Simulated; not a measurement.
# Cu2TmGe2, PBE: a self-consistent calculation at fixed positions

Program: an electronic-structure code (development build), plane waves with its own PAW datasets. The cell is strained, with displaced atoms. It was generated, and needn't be a real material.

## Input

Lengths are in Å, energies in eV and positions fractional. Keys for the starting density, mixing and convergence are left out.

```yaml
crystal:
  lattice:
    - [-0.007197, 3.972099, -0.01202]
    - [4.040526, -0.007197, -0.007554]
    - [2.026438, 1.998002, -5.193548]
  atoms:
    - { symbol: Cu, position: [0.389784, 0.393186, 0.225882] }
    - { symbol: Cu, position: [0.601613, 0.62821, 0.778468] }
    - { symbol: Tm, position: [0.013771, 0.96898, 0.002944] }
    - { symbol: Ge, position: [0.744721, 0.264325, 0.501307] }
    - { symbol: Ge, position: [0.272843, 0.760894, 0.488754] }
kpoints:
  mp_grid: { grid: [5, 5, 4], shift: [0.5, 0.5, 0.5] }
magnetization:
  spin_polarized: false
scf:
  occupations: { method: fermi_dirac }
  lower_state_search: "off"
hamiltonian:
  pseudopotentials: { kind: paw }
  xc: pbe
basis:
  ecutwfc: 420
```

## Result

- Free energy: -34753.0899 eV per cell, -6950.6180 eV per atom (its zero depends on the PAW datasets)
- Energy extrapolated to zero smearing: -34752.8934 eV per cell
- Valence electrons: 89
- k-points at the start of the run: 50
- Spin: not polarised

Electrons near each atom are the smooth valence density's integral over a sphere (radii in Å: Cu 1.40, Tm 1.40, Ge 1.40). The spheres may overlap, only waves up to 11 Å⁻¹ are summed, and the values aren't ionic charges.

| Atom | Electrons |
|---|---|
| Cu 1 | 18.89 |
| Cu 2 | 18.83 |
| Tm 3 | 20.82 |
| Ge 4 | 13.10 |
| Ge 5 | 13.11 |

Long-wave Fourier components of the smooth valence density, as the integral over the cell of the density times exp(-iG·r), in electrons:

| h k l | d, Å | Re | Im |
|---|---|---|---|
| 0 0 1 | 5.184 | 1.31 | -1.20 |
| 0 1 1 | 3.769 | -6.47 | 5.09 |
| 0 1 0 | 3.760 | -6.42 | 5.04 |
| 1 0 1 | 3.717 | -4.91 | -2.19 |
| 1 0 0 | 3.702 | -9.35 | -2.09 |
| 1 -1 0 | 2.838 | 24.1 | -2.02 |
| 1 1 1 | 2.827 | 24.8 | 1.77 |
| 0 1 2 | 2.631 | 25.8 | 1.06 |
| 0 1 -1 | 2.621 | 28.4 | 2.34 |
| 1 0 2 | 2.615 | 29.0 | -1.79 |
| 1 0 -1 | 2.599 | 29.6 | -0.63 |
| 0 0 2 | 2.592 | 6.33 | 1.26 |
| 1 -1 1 | 2.491 | 32.9 | -2.99 |
| 1 1 2 | 2.490 | 35.4 | -0.53 |

This state isn't known to be the ground state. Spin polarisation was switched off, and a magnetic state may lie much lower.
